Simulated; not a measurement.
# Li2U2N4, PBE: a self-consistent calculation at fixed positions

Program: an electronic-structure code (development build), plane waves with its own PAW datasets. The cell is a known structure type with other elements put in, at an estimated volume. It was generated, and needn't be a real material.

## Input

Lengths are in Å, energies in eV and positions fractional. Keys for the starting density, mixing and convergence are left out.

```yaml
crystal:
  lattice:
    - [1.63938475, 2.8394964, 0.0]
    - [-3.2787695, 5.67899281, 0.0]
    - [0.0, -1.89299559, 5.77486107]
  atoms:
    - { symbol: Li, position: [0.0, 0.0, 0.0] }
    - { symbol: Li, position: [0.0, 0.5, 0.0] }
    - { symbol: U, position: [0.5, 0.25, 0.5] }
    - { symbol: U, position: [0.5, 0.75, 0.5] }
    - { symbol: "N", position: [0.23958, 0.11979, 0.71874] }
    - { symbol: "N", position: [0.23958, 0.61979, 0.71874] }
    - { symbol: "N", position: [0.76042, 0.38021, 0.28126] }
    - { symbol: "N", position: [0.76042, 0.88021, 0.28126] }
kpoints:
  mp_grid: { grid: [6, 3, 3], shift: [0.5, 0.0, 0.0] }
magnetization:
  spin_polarized: true
scf:
  occupations: { method: fermi_dirac }
hamiltonian:
  pseudopotentials: { kind: paw }
  xc: pbe
basis:
  ecutwfc: 420
```

## Result

- Free energy: -30133.5974 eV per cell, -3766.6997 eV per atom (its zero depends on the PAW datasets)
- Energy extrapolated to zero smearing: -30133.4968 eV per cell
- Valence electrons: 54
- k-points at the start of the run: 27
- Spin: collinear
- Total spin moment of the cell: about -1.8 μB

Electrons near each atom are the smooth valence density's integral over a sphere (radii in Å: Li 1.40, U 1.40, N 1.02). The spheres may overlap, only waves up to 11 Å⁻¹ are summed, and the values aren't ionic charges. The spin moments are the program's own, from other spheres that don't overlap.

| Atom | Electrons | Spin moment, μB |
|---|---|---|
| Li 1 | 2.57 | 0.00 |
| Li 2 | 2.57 | 0.00 |
| U 3 | 11.28 | -0.73 |
| U 4 | 11.28 | -0.73 |
| N 5 | 4.90 | 0.05 |
| N 6 | 4.90 | 0.05 |
| N 7 | 4.90 | 0.05 |
| N 8 | 4.90 | 0.05 |

Long-wave Fourier components of the smooth valence density, as the integral over the cell of the density times exp(-iG·r), in electrons:

| h k l | d, Å | Re | Im |
|---|---|---|---|
| 0 0 1 | 5.775 | -19.7 | 0.00 |
| 0 0 2 | 2.887 | 1.47 | 0.00 |
| 0 2 0 | 2.802 | -5.09 | 0.00 |
| 1 0 0 | 2.802 | -5.09 | 0.00 |
| 1 2 -1 | 2.802 | -5.09 | 0.00 |
| 0 2 -1 | 2.698 | -0.10 | 0.00 |
| 1 0 -1 | 2.698 | -0.10 | 0.00 |
| 1 2 0 | 2.698 | -0.10 | 0.00 |
| 0 2 1 | 2.375 | 20.4 | 0.00 |
| 1 0 1 | 2.375 | 20.4 | 0.00 |
| 1 2 -2 | 2.375 | 20.4 | 0.00 |
| 1 0 -2 | 2.196 | 0.98 | 0.00 |
| 1 2 1 | 2.196 | 0.98 | 0.00 |
| 0 2 -2 | 2.196 | 0.98 | 0.00 |

This state isn't known to be the ground state. An open f shell has many self-consistent states, and a run often ends in a higher one.
